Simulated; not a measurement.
# H8I8, a composed functional: a self-consistent calculation at fixed positions

Program: an electronic-structure code (development build), plane waves with its own PAW datasets. The cell is a slab in vacuum. It was generated, and needn't be a real material.

## Input

Lengths are in Å, energies in eV and positions fractional. Keys for the starting density, mixing and convergence are left out.

```yaml
crystal:
  lattice:
    - [8.332927, 0.0, 0.0]
    - [4.36025, 14.630541, 0.0]
    - [0.0, 0.0, 12.067646]
  atoms:
    - { symbol: H, position: [0.78538, 0.941402, 0.186806] }
    - { symbol: H, position: [0.165805, 0.286551, 0.106457] }
    - { symbol: H, position: [0.041181, 0.694416, 0.063618] }
    - { symbol: H, position: [0.644541, 0.364618, 0.152065] }
    - { symbol: H, position: [0.035194, 0.046815, 0.258886] }
    - { symbol: H, position: [0.223432, 0.468638, 0.195579] }
    - { symbol: H, position: [0.459614, 0.126859, 0.281867] }
    - { symbol: H, position: [0.571959, 0.172789, 0.038205] }
    - { symbol: I, position: [0.596337, 0.947241, 0.179568] }
    - { symbol: I, position: [0.19175, 0.189838, 0.038018] }
    - { symbol: I, position: [0.199963, 0.700007, 0.037589] }
    - { symbol: I, position: [0.584654, 0.458117, 0.212951] }
    - { symbol: I, position: [0.097269, 0.930607, 0.194717] }
    - { symbol: I, position: [0.068733, 0.47013, 0.193939] }
    - { symbol: I, position: [0.708844, 0.706134, 0.025195] }
    - { symbol: I, position: [0.744323, 0.188877, 0.048189] }
kpoints:
  mp_grid: { grid: [3, 2, 1], shift: [0.5, 0.0, 0.0] }
magnetization:
  spin_polarized: false
scf:
  occupations: { method: fermi_dirac }
  lower_state_search: "off"
hamiltonian:
  pseudopotentials: { kind: paw }
  xc: { exchange: { pbe: 0.19, rpbe: 0.81 }, correlation: vwn5 }
basis:
  ecutwfc: 420
```

## Result

- Free energy: -60781.4122 eV per cell, -3798.8383 eV per atom (its zero depends on the PAW datasets)
- Energy extrapolated to zero smearing: -60781.2984 eV per cell
- Valence electrons: 144
- k-points at the start of the run: 4
- Spin: not polarised

Electrons near each atom are the smooth valence density's integral over a sphere (radii in Å: H 0.66, I 1.40). The spheres may overlap, only waves up to 11 Å⁻¹ are summed, and the values aren't ionic charges.

| Atom | Electrons |
|---|---|
| H 1 | 0.73 |
| H 2 | 0.65 |
| H 3 | 0.89 |
| H 4 | 0.72 |
| H 5 | 0.55 |
| H 6 | 1.03 |
| H 7 | 0.46 |
| H 8 | 0.75 |
| I 9 | 15.13 |
| I 10 | 15.15 |
| I 11 | 15.38 |
| I 12 | 15.23 |
| I 13 | 15.01 |
| I 14 | 15.50 |
| I 15 | 14.97 |
| I 16 | 15.25 |

Long-wave Fourier components of the smooth valence density, as the integral over the cell of the density times exp(-iG·r), in electrons:

| h k l | d, Å | Re | Im |
|---|---|---|---|
| 0 1 0 | 14.630 | 1.81 | 3.54 |
| 0 0 1 | 12.068 | 89.1 | -82.1 |
| 0 1 1 | 9.309 | 4.55 | 3.49 |
| 0 1 -1 | 9.309 | 3.73 | 2.75 |
| 1 1 0 | 8.042 | 1.62 | 1.46 |
| 1 0 0 | 7.986 | 6.80 | 2.34 |
| 0 2 0 | 7.315 | 1.77 | -4.28 |
| 1 1 1 | 6.692 | 1.26 | -3.09 |
| 1 1 -1 | 6.692 | -4.66 | 3.39 |
| 1 0 1 | 6.660 | 7.23 | -0.82 |
| 1 0 -1 | 6.660 | 5.50 | 4.12 |
| 1 2 0 | 6.377 | -4.55 | -2.63 |
| 1 -1 0 | 6.294 | -1.98 | 1.10 |
| 0 2 1 | 6.256 | -7.66 | -59.9 |

This state isn't known to be the ground state.
